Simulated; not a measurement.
# Os2Li2Te2, a composed functional: a self-consistent calculation at fixed positions

Program: an electronic-structure code (development build), plane waves with its own PAW datasets. The cell is a known structure type with other elements put in, then strained and with its atoms displaced. It was generated, and needn't be a real material.

## Input

Lengths are in Å, energies in eV and positions fractional. Keys for the starting density, mixing and convergence are left out.

```yaml
crystal:
  lattice:
    - [4.181185, -0.008708, 0.020873]
    - [-0.008708, 4.269505, -0.027951]
    - [0.03406, -0.045611, 6.929608]
  atoms:
    - { symbol: Os, position: [0.009587, 0.00078, 0.995595] }
    - { symbol: Os, position: [0.503921, 0.524286, 0.012149] }
    - { symbol: Li, position: [0.51815, 0.969131, 0.763408] }
    - { symbol: Li, position: [0.03885, 0.541515, 0.220738] }
    - { symbol: Te, position: [0.49557, 0.00081, 0.237151] }
    - { symbol: Te, position: [0.055572, 0.571037, 0.754996] }
kpoints:
  mp_grid: { grid: [4, 4, 3], shift: [0.0, 0.0, 0.5] }
magnetization:
  spin_polarized: false
scf:
  occupations: { method: fermi_dirac, width: 0.0167 }
  lower_state_search: "off"
hamiltonian:
  pseudopotentials: { kind: paw }
  xc:
    exchange: { pbe: { weight: 1.0, kappa: 0.783, mu: 0.2784 } }
    correlation: pbesol
basis:
  ecutwfc: 420
```

## Result

- Free energy: -37462.2592 eV per cell, -6243.7099 eV per atom (its zero depends on the PAW datasets)
- Energy extrapolated to zero smearing: -37462.2580 eV per cell
- Valence electrons: 70
- k-points at the start of the run: 26
- Spin: not polarised

Electrons near each atom are the smooth valence density's integral over a sphere (radii in Å: Os 1.40, Li 1.40, Te 1.40). The spheres may overlap, only waves up to 11 Å⁻¹ are summed, and the values aren't ionic charges.

| Atom | Electrons |
|---|---|
| Os 1 | 15.02 |
| Os 2 | 14.99 |
| Li 3 | 3.05 |
| Li 4 | 3.18 |
| Te 5 | 14.32 |
| Te 6 | 14.32 |

Long-wave Fourier components of the smooth valence density, as its integral over the cell times exp(-iG·r), in electrons:

| h k l | d, Å | Re | Im |
|---|---|---|---|
| 0 0 1 | 6.929 | 31.0 | -0.62 |
| 0 1 0 | 4.269 | 1.33 | 7.94 |
| 1 0 0 | 4.181 | -0.76 | -5.12 |
| 0 1 -1 | 3.656 | 5.00 | 17.5 |
| 0 1 1 | 3.614 | -3.94 | -13.5 |
| 1 0 1 | 3.595 | 2.35 | 17.4 |
| 1 0 -1 | 3.564 | -2.99 | -18.5 |
| 0 0 2 | 3.465 | -4.06 | -2.45 |
| 1 -1 0 | 2.993 | -4.10 | -0.01 |
| 1 1 0 | 2.981 | -1.25 | 5.01 |
| 1 -1 1 | 2.764 | 15.2 | 0.27 |
| 1 1 -1 | 2.740 | 20.4 | -3.56 |
| 1 1 1 | 2.736 | 9.54 | 0.32 |
| 1 -1 -1 | 2.732 | 14.8 | 0.93 |

This state isn't known to be the ground state.
